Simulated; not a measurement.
# Ni4B4Y3C3, r2SCAN +U: a self-consistent calculation at fixed positions

Program: an electronic-structure code (development build), plane waves with its own PAW datasets. The cell is disordered. It was generated, and needn't be a real material.

## Input

Lengths are in Å, energies in eV and positions fractional. Keys for the starting density, mixing and convergence are left out.

```yaml
crystal:
  lattice:
    - [5.225632, -0.584843, -0.562978]
    - [-0.762254, 6.565585, 0.938158]
    - [0.544363, 0.645088, 5.507321]
  atoms:
    - { symbol: Ni, position: [0.880575, 0.1758, 0.220307] }
    - { symbol: Ni, position: [0.995892, 0.224902, 0.756235] }
    - { symbol: Ni, position: [0.646903, 0.723978, 0.419237] }
    - { symbol: Ni, position: [0.392765, 0.11644, 0.80138] }
    - { symbol: B, position: [0.787796, 0.451341, 0.566866] }
    - { symbol: B, position: [0.486842, 0.918873, 0.587595] }
    - { symbol: B, position: [0.894621, 0.491526, 0.239754] }
    - { symbol: B, position: [0.7062, 0.338893, 0.905708] }
    - { symbol: "Y", position: [0.115352, 0.636464, 0.819383] }
    - { symbol: C, position: [0.852217, 0.945544, 0.643397] }
    - { symbol: C, position: [0.582209, 0.754359, 0.906743] }
    - { symbol: C, position: [0.682104, 0.185515, 0.52974] }
    - { symbol: "Y", position: [0.164769, 0.872693, 0.252296] }
    - { symbol: "Y", position: [0.40328, 0.373936, 0.242044] }
kpoints:
  mp_grid: { grid: [4, 3, 4], shift: [0.5, 0.0, 0.5] }
magnetization:
  spin_polarized: false
scf:
  occupations: { method: fermi_dirac, width: 0.0173 }
  lower_state_search: "off"
hamiltonian:
  pseudopotentials: { kind: paw }
  xc: r2scan
  hubbard:
    projectors: all-electron-ortho-atomic
    sites: [{ species: Ni, l: d, u_eff: 6.48 }]
basis:
  ecutwfc: 500
```

## Result

- Free energy: -36320.8025 eV per cell, -2594.3430 eV per atom (its zero depends on the PAW datasets)
- Energy extrapolated to zero smearing: -36320.7976 eV per cell
- Valence electrons: 129
- k-points at the start of the run: 24
- Spin: not polarised

Electrons near each atom are the smooth valence density's integral over a sphere (radii in Å: Ni 1.38, B 1.15, Y 1.40, C 1.06). The spheres may overlap, only waves up to 11 Å⁻¹ are summed, and the values aren't ionic charges.

| Atom | Electrons |
|---|---|
| Ni 1 | 17.98 |
| Ni 2 | 18.13 |
| Ni 3 | 17.87 |
| Ni 4 | 17.95 |
| B 5 | 3.06 |
| B 6 | 3.00 |
| B 7 | 2.71 |
| B 8 | 2.72 |
| Y 9 | 9.09 |
| C 10 | 3.46 |
| C 11 | 3.34 |
| C 12 | 3.82 |
| Y 13 | 8.94 |
| Y 14 | 8.98 |

Eigenvalues of the Hubbard occupation matrices (for one spin):

- Ni 1 3d: 0.80 0.87 0.91 0.95 0.97
- Ni 2 3d: 0.79 0.88 0.91 0.95 0.96
- Ni 3 3d: 0.86 0.87 0.91 0.94 0.95
- Ni 4 3d: 0.80 0.89 0.93 0.94 0.94

Long-wave Fourier components of the smooth valence density, as its integral over the cell times exp(-iG·r), in electrons:

| h k l | d, Å | Re | Im |
|---|---|---|---|
| 0 1 0 | 6.291 | 14.7 | -19.7 |
| 0 0 1 | 5.403 | -6.10 | 5.05 |
| 1 0 0 | 5.135 | 6.37 | 10.2 |
| 0 1 1 | 4.704 | 14.0 | -7.69 |
| 1 -1 0 | 4.544 | 1.78 | 13.7 |
| 1 0 1 | 3.794 | 23.2 | -14.9 |
| 1 -1 -1 | 3.751 | -19.4 | 4.58 |
| 0 1 -1 | 3.680 | -11.0 | -22.1 |
| 1 0 -1 | 3.654 | -8.18 | -17.1 |
| 1 1 0 | 3.581 | -0.92 | -20.7 |
| 1 -1 1 | 3.257 | -3.56 | -17.0 |
| 1 1 1 | 3.242 | 7.27 | -16.8 |
| 0 2 0 | 3.146 | -34.0 | -25.2 |
| 0 2 1 | 3.062 | 23.4 | -3.53 |

This state isn't known to be the ground state.
